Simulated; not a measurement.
# CeHg2, PBE: a self-consistent calculation at fixed positions

Program: an electronic-structure code (development build), plane waves with its own PAW datasets. The cell is strained, with displaced atoms. It was generated, and needn't be a real material.

## Input

Lengths are in Å, energies in eV and positions fractional. Keys for the starting density, mixing and convergence are left out.

```yaml
crystal:
  lattice:
    - [4.957958, 0.048902, 0.054519]
    - [-2.436628, 4.367319, -0.077188]
    - [0.039053, -0.041297, 3.526843]
  atoms:
    - { symbol: Ce, position: [0.993329, 0.982454, 0.006542], spin: 1, spin_axis: [1.0, 0.0, 0.0] }
    - { symbol: Hg, position: [0.349226, 0.698913, 0.485721] }
    - { symbol: Hg, position: [0.651159, 0.320132, 0.497854] }
kpoints:
  mp_grid: { grid: [4, 4, 5], shift: [0.5, 0.0, 0.0] }
magnetization:
  noncollinear: true
  spin_orbit: false
  spin_spiral: { q: [0.142857, 0.0, 0.0] }
scf:
  occupations: { method: fermi_dirac }
hamiltonian:
  pseudopotentials: { kind: paw }
  xc: pbe
basis:
  ecutwfc: 420
```

## Result

- Free energy: -34203.5891 eV per cell, -11401.1964 eV per atom (its zero depends on the PAW datasets)
- Energy extrapolated to zero smearing: -34203.4847 eV per cell
- Valence electrons: 52
- k-points at the start of the run: 40
- Spin: spinor wavefunctions

Electrons near each atom are the smooth valence density's integral over a sphere (radii in Å: Ce 1.40, Hg 1.40). The spheres may overlap, only waves up to 11 Å⁻¹ are summed, and the values aren't ionic charges. The spin moments are the program's own, under a smooth weight round each atom that overlaps its neighbours', so an atom can show some of a neighbour's spin and they needn't add up to the total. Each is in the spiral's frame at its atom.

| Atom | Electrons | Spin moment (x, y, z), μB |
|---|---|---|
| Ce 1 | 9.32 | 0.90, 0.02, 0.00 |
| Hg 2 | 18.68 | 0.01, 0.00, 0.00 |
| Hg 3 | 18.67 | 0.01, 0.00, 0.00 |

Long-wave Fourier components of the smooth valence density, as its integral over the cell times exp(-iG·r), in electrons:

| h k l | d, Å | Re | Im |
|---|---|---|---|
| 0 1 0 | 4.390 | -4.46 | 1.53 |
| 1 0 0 | 4.353 | -11.1 | 0.33 |
| 1 -1 0 | 4.280 | -9.65 | -1.49 |
| 0 0 1 | 3.526 | -22.3 | -1.70 |
| 0 1 -1 | 2.781 | 11.7 | -0.28 |
| 1 -1 1 | 2.763 | 17.0 | 1.03 |
| 1 0 1 | 2.751 | 16.6 | 0.64 |
| 1 0 -1 | 2.729 | 17.8 | -0.43 |
| 0 1 1 | 2.718 | 13.0 | 0.17 |
| 1 -1 -1 | 2.681 | 15.0 | -0.01 |
| 1 1 0 | 2.542 | 23.9 | -0.75 |
| 1 -2 0 | 2.498 | 23.4 | 1.85 |
| 2 -1 0 | 2.478 | 23.7 | 1.10 |
| 0 2 0 | 2.195 | -10.5 | 2.04 |

This state isn't known to be the ground state. An open f shell has many self-consistent states, and a run often ends in a higher one.
